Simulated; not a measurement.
# Ga3LaPd2, PBE: a self-consistent calculation at fixed positions

Program: an electronic-structure code (development build), plane waves with its own PAW datasets. The cell matches entry 1527127 of the Crystallography Open Database, at 1.021 times its volume per atom.

## Input

Lengths are in Å, energies in eV and positions fractional. Keys for the starting density, mixing and convergence are left out.

```yaml
crystal:
  lattice:
    - [5.482036, 0.0, 0.0]
    - [-2.741018, 4.747583, 0.0]
    - [0.0, 0.0, 4.305796]
  atoms:
    - { symbol: Ga, position: [0.5, 0.0, 0.5] }
    - { symbol: Ga, position: [0.5, 0.5, 0.5] }
    - { symbol: Ga, position: [0.0, 0.5, 0.5] }
    - { symbol: La, position: [0.0, 0.0, 0.0] }
    - { symbol: Pd, position: [0.3333, 0.6667, 0.0] }
    - { symbol: Pd, position: [0.6666, 0.3333, 0.0] }
kpoints:
  mp_grid: { grid: [4, 4, 4], shift: [0.0, 0.0, 0.0] }
magnetization:
  spin_polarized: false
scf:
  occupations: { method: fermi_dirac }
  lower_state_search: "off"
hamiltonian:
  pseudopotentials: { kind: paw }
  xc: pbe
basis:
  ecutwfc: 420
```

## Result

- Free energy: -31549.2584 eV per cell, -5258.2097 eV per atom (its zero depends on the PAW datasets)
- Energy extrapolated to zero smearing: -31549.1773 eV per cell
- Valence electrons: 86
- k-points at the start of the run: 21
- Spin: not polarised

Electrons near each atom are the smooth valence density's integral over a sphere (radii in Å: Ga 1.40, La 1.40, Pd 1.40). The spheres may overlap, only waves up to 11 Å⁻¹ are summed, and the values aren't ionic charges.

| Atom | Electrons |
|---|---|
| Ga 1 | 12.14 |
| Ga 2 | 12.14 |
| Ga 3 | 12.14 |
| La 4 | 8.15 |
| Pd 5 | 17.42 |
| Pd 6 | 17.42 |

Long-wave Fourier components of the smooth valence density, as its integral over the cell times exp(-iG·r), in electrons:

| h k l | d, Å | Re | Im |
|---|---|---|---|
| 0 1 0 | 4.748 | -19.0 | 0.00 |
| 1 0 0 | 4.748 | -19.0 | 0.00 |
| 1 -1 0 | 4.748 | -19.0 | 0.00 |
| 0 0 1 | 4.306 | 3.39 | 0.00 |
| 0 1 1 | 3.189 | 1.56 | 0.00 |
| 0 1 -1 | 3.189 | 1.56 | 0.00 |
| 1 0 1 | 3.189 | 1.55 | 0.00 |
| 1 0 -1 | 3.189 | 1.55 | 0.00 |
| 1 -1 1 | 3.189 | 1.55 | 0.00 |
| 1 -1 -1 | 3.189 | 1.55 | 0.00 |
| 1 1 0 | 2.741 | 16.2 | 0.01 |
| 1 -2 0 | 2.741 | 16.2 | 0.01 |
| 2 -1 0 | 2.741 | 16.2 | 0.01 |
| 0 2 0 | 2.374 | 16.7 | 0.00 |

This state isn't known to be the ground state.
